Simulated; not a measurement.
# O6F2K6C2, a composed functional: a self-consistent calculation at fixed positions

Program: an electronic-structure code (development build), plane waves with its own PAW datasets. The cell is strained, with displaced atoms. It was generated, and needn't be a real material.

## Input

Lengths are in Å, energies in eV and positions fractional. Keys for the starting density, mixing and convergence are left out.

```yaml
crystal:
  lattice:
    - [3.715997, 2.210789, 5.822867]
    - [-3.502433, 2.312964, 5.637851]
    - [0.195268, -4.366098, 5.668571]
  atoms:
    - { symbol: O, position: [0.926822, 0.749288, 0.574493] }
    - { symbol: O, position: [0.573414, 0.926755, 0.750513] }
    - { symbol: O, position: [0.75308, 0.574096, 0.922736] }
    - { symbol: O, position: [0.077029, 0.248611, 0.421634] }
    - { symbol: O, position: [0.425242, 0.079748, 0.246787] }
    - { symbol: O, position: [0.247899, 0.421497, 0.081113] }
    - { symbol: F, position: [0.999464, 0.999191, 0.997385] }
    - { symbol: F, position: [0.500761, 0.495819, 0.502492] }
    - { symbol: K, position: [0.313659, 0.756424, 0.183758] }
    - { symbol: K, position: [0.183173, 0.31517, 0.751713] }
    - { symbol: K, position: [0.753801, 0.17638, 0.321784] }
    - { symbol: K, position: [0.684387, 0.250297, 0.814715] }
    - { symbol: K, position: [0.813674, 0.688814, 0.249162] }
    - { symbol: K, position: [0.245124, 0.821648, 0.682844] }
    - { symbol: C, position: [0.751418, 0.755491, 0.745493] }
    - { symbol: C, position: [0.250835, 0.249989, 0.25665] }
kpoints:
  mp_grid: { grid: [3, 3, 3], shift: [0.5, 0.0, 0.5] }
magnetization:
  spin_polarized: false
scf:
  occupations: { method: fermi_dirac }
  lower_state_search: "off"
hamiltonian:
  pseudopotentials: { kind: paw }
  xc:
    exchange: { pbe: { weight: 1.0, kappa: 1.144, mu: 0.192 } }
    correlation: pbe
basis:
  ecutwfc: 420
```

## Result

- Free energy: -14719.6429 eV per cell, -919.9777 eV per atom (its zero depends on the PAW datasets)
- Energy extrapolated to zero smearing: -14719.6429 eV per cell
- Valence electrons: 112
- k-points at the start of the run: 14
- Spin: not polarised

Electrons near each atom are the smooth valence density's integral over a sphere (radii in Å: O 0.95, F 0.96, K 1.40, C 1.06). The spheres may overlap, only waves up to 11 Å⁻¹ are summed, and the values aren't ionic charges.

| Atom | Electrons |
|---|---|
| O 1 | 5.94 |
| O 2 | 5.98 |
| O 3 | 5.83 |
| O 4 | 5.98 |
| O 5 | 6.02 |
| O 6 | 5.90 |
| F 7 | 6.71 |
| F 8 | 6.71 |
| K 9 | 7.85 |
| K 10 | 7.86 |
| K 11 | 7.87 |
| K 12 | 7.86 |
| K 13 | 7.86 |
| K 14 | 7.87 |
| C 15 | 5.80 |
| C 16 | 6.12 |

Long-wave Fourier components of the smooth valence density, as the integral over the cell of the density times exp(-iG·r), in electrons:

| h k l | d, Å | Re | Im |
|---|---|---|---|
| 0 0 1 | 6.138 | -0.36 | 0.09 |
| 1 0 0 | 5.981 | 0.63 | -0.09 |
| 0 1 0 | 5.934 | 1.15 | -0.40 |
| 1 1 1 | 5.704 | -0.20 | 0.15 |
| 1 1 0 | 5.288 | -2.76 | 0.47 |
| 1 0 1 | 5.218 | -2.73 | -0.10 |
| 0 1 1 | 4.930 | -2.22 | 0.00 |
| 0 1 -1 | 3.814 | 6.26 | 0.40 |
| 1 0 -1 | 3.720 | 6.78 | -0.18 |
| 2 1 1 | 3.622 | 26.4 | -0.11 |
| 1 -1 0 | 3.605 | 6.72 | -0.54 |
| 1 1 2 | 3.562 | 26.9 | 0.21 |
| 1 2 1 | 3.502 | 26.4 | 0.03 |
| 1 1 -1 | 3.264 | -0.72 | -0.94 |

This state isn't known to be the ground state.
